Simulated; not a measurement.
# N6Na4K2B2, PBE: a self-consistent calculation at fixed positions

Program: an electronic-structure code (development build), plane waves with its own PAW datasets. The cell is a known structure type with other elements put in, at an estimated volume, with no exact symmetry. It was generated, and needn't be a real material.

## Input

Lengths are in Å, energies in eV and positions fractional. Keys for the starting density, mixing and convergence are left out.

```yaml
crystal:
  lattice:
    - [5.75689384, 0.19058596, -0.0887869]
    - [0.17679421, 5.76468288, 0.01266401]
    - [-0.08186177, 0.01258763, 5.32371103]
  atoms:
    - { symbol: "N", position: [0.248233, 0.745177, 0.024669] }
    - { symbol: "N", position: [0.760087, 0.261678, 0.964091] }
    - { symbol: Na, position: [0.484448, 0.74935, 0.369615] }
    - { symbol: Na, position: [0.029943, 0.735124, 0.383389] }
    - { symbol: Na, position: [0.98279, 0.260184, 0.629809] }
    - { symbol: Na, position: [0.512179, 0.257029, 0.650254] }
    - { symbol: "N", position: [0.238129, 0.982128, 0.644799] }
    - { symbol: "N", position: [0.262927, 0.541393, 0.656642] }
    - { symbol: "N", position: [0.767835, 0.043132, 0.345163] }
    - { symbol: "N", position: [0.750084, 0.467287, 0.345736] }
    - { symbol: K, position: [0.767637, 0.737224, 0.931012] }
    - { symbol: K, position: [0.248407, 0.25066, 0.098309] }
    - { symbol: B, position: [0.254598, 0.738893, 0.777895] }
    - { symbol: B, position: [0.741224, 0.231728, 0.209119] }
kpoints:
  mp_grid: { grid: [3, 3, 4], shift: [0.5, 0.0, 0.5] }
magnetization:
  spin_polarized: false
scf:
  occupations: { method: fermi_dirac }
hamiltonian:
  pseudopotentials: { kind: paw }
  xc: pbe
basis:
  ecutwfc: 420
```

## Result

- Free energy: -11632.4282 eV per cell, -830.8877 eV per atom (its zero depends on the PAW datasets)
- Energy extrapolated to zero smearing: -11632.2565 eV per cell
- Valence electrons: 90
- k-points at the start of the run: 18
- Spin: not polarised

Electrons near each atom are the smooth valence density's integral over a sphere (radii in Å: N 1.02, Na 1.40, K 1.40, B 1.15). The spheres may overlap, only waves up to 11 Å⁻¹ are summed, and the values aren't ionic charges.

| Atom | Electrons |
|---|---|
| N 1 | 4.97 |
| N 2 | 4.98 |
| Na 3 | 8.70 |
| Na 4 | 8.77 |
| Na 5 | 8.83 |
| Na 6 | 8.78 |
| N 7 | 4.75 |
| N 8 | 5.06 |
| N 9 | 5.02 |
| N 10 | 4.75 |
| K 11 | 7.92 |
| K 12 | 7.90 |
| B 13 | 5.22 |
| B 14 | 5.24 |

Long-wave Fourier components of the smooth valence density, as its integral over the cell times exp(-iG·r), in electrons:

| h k l | d, Å | Re | Im |
|---|---|---|---|
| 0 1 0 | 5.756 | -2.60 | -0.51 |
| 1 0 0 | 5.746 | 1.42 | -0.90 |
| 0 0 1 | 5.322 | -9.73 | 0.21 |
| 1 1 0 | 4.203 | 6.79 | -0.22 |
| 1 0 -1 | 3.966 | -7.27 | 1.63 |
| 1 -1 0 | 3.943 | -6.14 | -0.57 |
| 0 1 1 | 3.919 | 10.7 | -1.20 |
| 0 1 -1 | 3.896 | -10.9 | 0.36 |
| 1 0 1 | 3.845 | 6.30 | 1.25 |
| 1 1 -1 | 3.328 | -4.57 | -0.45 |
| 1 1 1 | 3.269 | -6.31 | 1.41 |
| 1 -1 -1 | 3.207 | 3.71 | -0.96 |
| 1 -1 1 | 3.130 | 6.75 | -0.98 |
| 0 2 0 | 2.878 | -32.8 | -2.12 |

This state isn't known to be the ground state.
